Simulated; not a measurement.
# In4Li4, r2SCAN: a self-consistent calculation at fixed positions

Program: an electronic-structure code (development build), plane waves with its own PAW datasets. The cell is a crystal's, with a point defect. It was generated, and needn't be a real material.

## Input

Lengths are in Å, energies in eV and positions fractional. Keys for the starting density, mixing and convergence are left out.

```yaml
crystal:
  lattice:
    - [-3.372273, 6.849333, 3.390718]
    - [3.387093, 0.008443, 3.388651]
    - [3.300396, 3.341158, 0.09514]
  atoms:
    - { symbol: In, position: [0.038084, 0.082866, 0.959483] }
    - { symbol: In, position: [0.520333, 0.518027, 0.008652] }
    - { symbol: Li, position: [0.116724, 0.311685, 0.32261] }
    - { symbol: In, position: [0.610638, 0.795908, 0.23567] }
    - { symbol: In, position: [0.263029, 0.678862, 0.496487] }
    - { symbol: Li, position: [0.730188, 0.216556, 0.524612] }
    - { symbol: Li, position: [0.358492, 0.088394, 0.832969] }
    - { symbol: Li, position: [0.860291, 0.664105, 0.679086] }
kpoints:
  mp_grid: { grid: [3, 5, 5], shift: [0.0, 0.0, 0.0] }
magnetization:
  spin_polarized: false
scf:
  occupations: { method: fermi_dirac }
  lower_state_search: "off"
hamiltonian:
  pseudopotentials: { kind: paw }
  xc: r2scan
basis:
  ecutwfc: 500
```

## Result

- Free energy: -23267.4173 eV per cell, -2908.4272 eV per atom (its zero depends on the PAW datasets)
- Energy extrapolated to zero smearing: -23267.3704 eV per cell
- Valence electrons: 64
- k-points at the start of the run: 38
- Spin: not polarised

Electrons near each atom are the smooth valence density's integral over a sphere (radii in Å: In 1.40, Li 1.40). The spheres may overlap, only waves up to 11 Å⁻¹ are summed, and the values aren't ionic charges.

| Atom | Electrons |
|---|---|
| In 1 | 11.56 |
| In 2 | 11.73 |
| Li 3 | 2.86 |
| In 4 | 11.77 |
| In 5 | 11.61 |
| Li 6 | 2.67 |
| Li 7 | 2.89 |
| Li 8 | 2.66 |

Long-wave Fourier components of the smooth valence density, as its integral over the cell times exp(-iG·r), in electrons:

| h k l | d, Å | Re | Im |
|---|---|---|---|
| 1 0 0 | 7.805 | -8.54 | -4.69 |
| 0 1 1 | 4.047 | 12.4 | -8.13 |
| 0 1 0 | 4.040 | -2.13 | 10.5 |
| 1 0 1 | 3.998 | 2.61 | 14.4 |
| 1 1 1 | 3.915 | 0.73 | -5.81 |
| 2 0 0 | 3.902 | 6.96 | -12.7 |
| 1 -1 0 | 3.902 | 12.9 | 13.6 |
| 0 0 1 | 3.769 | 6.72 | -5.30 |
| 2 0 1 | 3.379 | 13.0 | -7.47 |
| 1 1 0 | 3.340 | 11.2 | -9.83 |
| 1 -1 -1 | 3.338 | 12.5 | -0.47 |
| 2 1 1 | 3.127 | -1.51 | -2.15 |
| 2 -1 0 | 3.117 | -0.22 | 4.07 |
| 1 0 -1 | 3.001 | -5.54 | -2.21 |

This state isn't known to be the ground state.
